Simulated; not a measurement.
# Pt12Hf4, PBE: a self-consistent calculation at fixed positions

Program: an electronic-structure code (development build), plane waves with its own PAW datasets. The cell is a slab in vacuum. It was generated, and needn't be a real material.

## Input

Lengths are in Å, energies in eV and positions fractional. Keys for the starting density, mixing and convergence are left out.

```yaml
crystal:
  lattice:
    - [9.314983, 0.0, 0.0]
    - [0.039685, 5.727385, 0.0]
    - [0.0, 0.0, 16.094047]
  atoms:
    - { symbol: Pt, position: [0.008271, 0.693122, 0.216276] }
    - { symbol: Pt, position: [0.492129, 0.459027, 0.03592] }
    - { symbol: Pt, position: [0.96325, 0.221724, 0.19266] }
    - { symbol: Pt, position: [0.464321, 0.722892, 0.18913] }
    - { symbol: Pt, position: [0.96607, 0.452334, 0.018447] }
    - { symbol: Pt, position: [0.506392, 0.202392, 0.187567] }
    - { symbol: Hf, position: [0.245827, 0.504339, 0.138342] }
    - { symbol: Hf, position: [0.74746, 0.930354, 0.244466] }
    - { symbol: Hf, position: [0.996969, 0.964304, 0.020197] }
    - { symbol: Hf, position: [0.466565, 0.948547, 0.029026] }
    - { symbol: Pt, position: [0.239395, 0.205842, 0.292602] }
    - { symbol: Pt, position: [0.767345, 0.452332, 0.219748] }
    - { symbol: Pt, position: [0.259021, 0.701402, 0.294255] }
    - { symbol: Pt, position: [0.745672, 0.277195, 0.085313] }
    - { symbol: Pt, position: [0.242953, 0.966928, 0.127885] }
    - { symbol: Pt, position: [0.769745, 0.693992, 0.067182] }
kpoints:
  mp_grid: { grid: [2, 3, 1], shift: [0.5, 0.5, 0.0] }
magnetization:
  spin_polarized: false
scf:
  occupations: { method: fermi_dirac }
  lower_state_search: "off"
hamiltonian:
  pseudopotentials: { kind: paw }
  xc: pbe
basis:
  ecutwfc: 420
```

## Result

- Free energy: -213156.1867 eV per cell, -13322.2617 eV per atom (its zero depends on the PAW datasets)
- Energy extrapolated to zero smearing: -213155.9404 eV per cell
- Valence electrons: 320
- k-points at the start of the run: 3
- Spin: not polarised

Electrons near each atom are the smooth valence density's integral over a sphere (radii in Å: Pt 1.40, Hf 1.40). The spheres may overlap, only waves up to 11 Å⁻¹ are summed, and the values aren't ionic charges.

| Atom | Electrons |
|---|---|
| Pt 1 | 16.93 |
| Pt 2 | 16.91 |
| Pt 3 | 17.13 |
| Pt 4 | 17.07 |
| Pt 5 | 17.05 |
| Pt 6 | 16.86 |
| Hf 7 | 23.96 |
| Hf 8 | 23.73 |
| Hf 9 | 23.68 |
| Hf 10 | 23.73 |
| Pt 11 | 16.66 |
| Pt 12 | 17.34 |
| Pt 13 | 16.86 |
| Pt 14 | 17.27 |
| Pt 15 | 17.04 |
| Pt 16 | 17.11 |

Long-wave Fourier components of the smooth valence density, as its integral over the cell times exp(-iG·r), in electrons:

| h k l | d, Å | Re | Im |
|---|---|---|---|
| 0 0 1 | 16.094 | 163 | -206 |
| 1 0 0 | 9.315 | 4.82 | -2.22 |
| 1 0 1 | 8.062 | -7.51 | 12.4 |
| 1 0 -1 | 8.062 | 7.82 | 14.7 |
| 0 0 2 | 8.047 | -28.1 | -125 |
| 1 0 2 | 6.089 | 7.73 | 18.2 |
| 1 0 -2 | 6.089 | -11.7 | 2.53 |
| 0 1 0 | 5.727 | 2.25 | 11.3 |
| 0 1 1 | 5.396 | 7.82 | 7.04 |
| 0 1 -1 | 5.396 | -5.76 | 0.06 |
| 0 0 3 | 5.365 | 0.63 | 1.25 |
| 1 1 0 | 4.894 | 4.50 | -1.54 |
| 1 -1 0 | 4.864 | -14.0 | 4.23 |
| 1 1 1 | 4.682 | 15.3 | -13.5 |

This state isn't known to be the ground state.
